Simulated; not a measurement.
# Cl6Bi2, a composed functional: a self-consistent calculation at fixed positions

Program: an electronic-structure code (development build), plane waves with its own PAW datasets. The cell is a known structure type with other elements put in, then strained and with its atoms displaced. It was generated, and needn't be a real material.

## Input

Lengths are in Å, energies in eV and positions fractional. Keys for the starting density, mixing and convergence are left out.

```yaml
crystal:
  lattice:
    - [3.471154, 5.970827, 0.00153]
    - [3.449286, -5.958174, 0.006175]
    - [2.302272, 0.006598, -6.121449]
  atoms:
    - { symbol: Cl, position: [0.221769, 0.229959, 0.800466] }
    - { symbol: Cl, position: [0.765478, 0.77359, 0.203742] }
    - { symbol: Cl, position: [0.9619, 0.599361, 0.744314] }
    - { symbol: Cl, position: [0.384181, 0.028068, 0.263444] }
    - { symbol: Cl, position: [0.033934, 0.392683, 0.267113] }
    - { symbol: Cl, position: [0.60143, 0.964773, 0.724612] }
    - { symbol: Bi, position: [0.170761, 0.814175, 0.001938] }
    - { symbol: Bi, position: [0.825181, 0.185812, 0.00182] }
kpoints:
  mp_grid: { grid: [3, 3, 3], shift: [0.5, 0.5, 0.0] }
magnetization:
  spin_polarized: false
scf:
  occupations: { method: methfessel_paxton, width: 0.2761 }
  lower_state_search: "off"
hamiltonian:
  pseudopotentials: { kind: paw }
  xc: { exchange: { rpw86: 0.21, rpbe: 0.79 }, correlation: lda }
basis:
  ecutwfc: 420
```

## Result

- Free energy: -31681.3885 eV per cell, -3960.1736 eV per atom (its zero depends on the PAW datasets)
- Energy extrapolated to zero smearing: -31681.3885 eV per cell
- Valence electrons: 72
- k-points at the start of the run: 14
- Spin: not polarised

Electrons near each atom are the smooth valence density's integral over a sphere (radii in Å: Cl 1.28, Bi 1.40). The spheres may overlap, only waves up to 11 Å⁻¹ are summed, and the values aren't ionic charges.

| Atom | Electrons |
|---|---|
| Cl 1 | 6.24 |
| Cl 2 | 6.24 |
| Cl 3 | 6.28 |
| Cl 4 | 6.25 |
| Cl 5 | 6.25 |
| Cl 6 | 6.22 |
| Bi 7 | 12.60 |
| Bi 8 | 12.60 |

Long-wave Fourier components of the smooth valence density, as its integral over the cell times exp(-iG·r), in electrons:

| h k l | d, Å | Re | Im |
|---|---|---|---|
| 0 0 1 | 6.124 | 25.7 | -0.35 |
| 1 -1 0 | 5.965 | -18.4 | 0.35 |
| 1 0 0 | 5.702 | 14.9 | -0.05 |
| 0 1 0 | 5.687 | 13.1 | 0.02 |
| 1 0 1 | 5.018 | 12.3 | -0.12 |
| 0 1 1 | 5.005 | 10.2 | -0.51 |
| 1 -1 1 | 4.274 | -8.83 | -0.72 |
| 1 -1 -1 | 4.271 | -8.73 | -0.41 |
| 1 0 -1 | 3.648 | 8.53 | -0.08 |
| 0 1 -1 | 3.645 | 5.86 | 0.42 |
| 1 1 1 | 3.399 | 11.5 | -0.29 |
| 2 -1 0 | 3.394 | -19.7 | -0.34 |
| 1 -2 0 | 3.384 | -19.2 | -0.16 |
| 1 1 0 | 3.240 | -4.78 | -0.75 |

This state isn't known to be the ground state.
